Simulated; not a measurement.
# Er4Ba2Ni2O10, PBE: a self-consistent calculation at fixed positions

Program: an electronic-structure code (development build), plane waves with its own PAW datasets. The cell is disordered. It was generated, and needn't be a real material.

## Input

Lengths are in Å, energies in eV and positions fractional. Keys for the starting density, mixing and convergence are left out.

```yaml
crystal:
  lattice:
    - [5.525247, -1.750798, 1.401888]
    - [1.031405, 6.484811, 0.530028]
    - [-0.351052, 0.427796, 6.881906]
  atoms:
    - { symbol: Er, position: [0.052937, 0.448363, 0.370734] }
    - { symbol: Er, position: [0.565386, 0.87942, 0.544266] }
    - { symbol: Er, position: [0.233599, 0.136112, 0.913005] }
    - { symbol: Er, position: [0.582512, 0.479399, 0.008991] }
    - { symbol: Ba, position: [0.682518, 0.969252, 0.056951] }
    - { symbol: Ba, position: [0.019257, 0.759814, 0.704045] }
    - { symbol: Ni, position: [0.636766, 0.270808, 0.632545] }
    - { symbol: Ni, position: [0.348184, 0.480159, 0.629941] }
    - { symbol: O, position: [0.886496, 0.757129, 0.372167] }
    - { symbol: O, position: [0.888743, 0.317719, 0.111068] }
    - { symbol: O, position: [0.987149, 0.26996, 0.705815] }
    - { symbol: O, position: [0.496917, 0.201736, 0.381673] }
    - { symbol: O, position: [0.101313, 0.890618, 0.20726] }
    - { symbol: O, position: [0.501438, 0.638994, 0.296716] }
    - { symbol: O, position: [0.778201, 0.17355, 0.327107] }
    - { symbol: O, position: [0.954205, 0.607022, 0.071433] }
    - { symbol: O, position: [0.046568, 0.113283, 0.274588] }
    - { symbol: O, position: [0.214765, 0.140853, 0.447377] }
kpoints:
  mp_grid: { grid: [3, 3, 3], shift: [0.0, 0.5, 0.5] }
magnetization:
  spin_polarized: false
scf:
  occupations: { method: fermi_dirac }
  lower_state_search: "off"
hamiltonian:
  pseudopotentials: { kind: paw }
  xc: pbe
basis:
  ecutwfc: 420
```

## Result

- Free energy: -77580.8818 eV per cell, -4310.0490 eV per atom (its zero depends on the PAW datasets)
- Energy extrapolated to zero smearing: -77579.7459 eV per cell
- Valence electrons: 204
- k-points at the start of the run: 14
- Spin: not polarised

Electrons near each atom are the smooth valence density's integral over a sphere (radii in Å: Er 1.40, Ba 1.40, Ni 1.38, O 0.95). The spheres may overlap, only waves up to 11 Å⁻¹ are summed, and the values aren't ionic charges.

| Atom | Electrons |
|---|---|
| Er 1 | 20.13 |
| Er 2 | 20.16 |
| Er 3 | 20.17 |
| Er 4 | 20.08 |
| Ba 5 | 7.52 |
| Ba 6 | 7.56 |
| Ni 7 | 17.59 |
| Ni 8 | 17.54 |
| O 9 | 5.57 |
| O 10 | 5.57 |
| O 11 | 5.51 |
| O 12 | 5.57 |
| O 13 | 5.50 |
| O 14 | 5.54 |
| O 15 | 5.67 |
| O 16 | 5.53 |
| O 17 | 5.56 |
| O 18 | 5.51 |

Long-wave Fourier components of the smooth valence density, as its integral over the cell times exp(-iG·r), in electrons:

| h k l | d, Å | Re | Im |
|---|---|---|---|
| 0 0 1 | 6.720 | -23.0 | -1.88 |
| 0 1 0 | 6.454 | -16.6 | -31.7 |
| 1 0 0 | 5.810 | -10.3 | 0.92 |
| 0 1 1 | 5.072 | 9.19 | -1.78 |
| 1 0 1 | 4.874 | 17.5 | -26.5 |
| 1 -1 0 | 4.684 | 9.55 | 2.30 |
| 0 1 -1 | 4.326 | -10.1 | -5.19 |
| 1 0 -1 | 4.034 | -2.09 | 26.1 |
| 1 1 0 | 4.026 | -6.74 | -2.96 |
| 1 -1 1 | 3.912 | 34.7 | -24.6 |
| 1 1 1 | 3.867 | 6.28 | -17.3 |
| 1 -1 -1 | 3.776 | 21.8 | -42.4 |
| 0 0 2 | 3.360 | 20.9 | -7.14 |
| 0 2 0 | 3.227 | 7.68 | 7.02 |

This state isn't known to be the ground state.
